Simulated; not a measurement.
# Ga2Pr, r2SCAN: a self-consistent calculation at fixed positions

Program: an electronic-structure code (development build), plane waves with its own PAW datasets. The cell is strained, with displaced atoms. It was generated, and needn't be a real material.

## Input

Lengths are in Å, energies in eV and positions fractional. Keys for the starting density, mixing and convergence are left out.

```yaml
crystal:
  lattice:
    - [4.336801, -0.019456, 0.009362]
    - [-2.18525, 3.655478, -0.035929]
    - [0.009375, -0.036133, 4.209949]
  atoms:
    - { symbol: Ga, position: [0.335837, 0.694166, 0.484548] }
    - { symbol: Ga, position: [0.654612, 0.323291, 0.512061] }
    - { symbol: Pr, position: [0.993808, 0.990157, 0.9797] }
kpoints:
  mp_grid: { grid: [5, 5, 4], shift: [0.5, 0.0, 0.5] }
magnetization:
  spin_polarized: false
scf:
  occupations: { method: fermi_dirac }
  lower_state_search: standard
hamiltonian:
  pseudopotentials: { kind: paw }
  xc: r2scan
basis:
  ecutwfc: 500
```

## Result

- Free energy: -14529.9650 eV per cell, -4843.3217 eV per atom (its zero depends on the PAW datasets)
- Energy extrapolated to zero smearing: -14529.7986 eV per cell
- Valence electrons: 39
- k-points at the start of the run: 50
- Spin: not polarised

Electrons near each atom are the smooth valence density's integral over a sphere (radii in Å: Ga 1.40, Pr 1.40). The spheres may overlap, only waves up to 11 Å⁻¹ are summed, and the values aren't ionic charges.

| Atom | Electrons |
|---|---|
| Ga 1 | 12.33 |
| Ga 2 | 12.34 |
| Pr 3 | 10.35 |

Long-wave Fourier components of the smooth valence density, as its integral over the cell times exp(-iG·r), in electrons:

| h k l | d, Å | Re | Im |
|---|---|---|---|
| 0 0 1 | 4.210 | -13.1 | 0.83 |
| 1 -1 0 | 3.742 | -4.18 | -1.14 |
| 1 0 0 | 3.712 | -3.80 | -0.05 |
| 0 1 0 | 3.645 | -0.93 | 0.89 |
| 1 -1 1 | 2.814 | 16.0 | 1.58 |
| 1 0 -1 | 2.791 | 15.6 | -0.23 |
| 1 -1 -1 | 2.780 | 13.3 | -0.10 |
| 0 1 -1 | 2.779 | 10.3 | -0.68 |
| 1 0 1 | 2.777 | 12.9 | 1.13 |
| 0 1 1 | 2.733 | 12.8 | 0.53 |
| 2 -1 0 | 2.168 | 17.6 | 1.73 |
| 1 -2 0 | 2.128 | 16.9 | 1.73 |
| 1 1 0 | 2.112 | 17.0 | -0.07 |
| 0 0 2 | 2.105 | 16.8 | 1.01 |

This state isn't known to be the ground state.
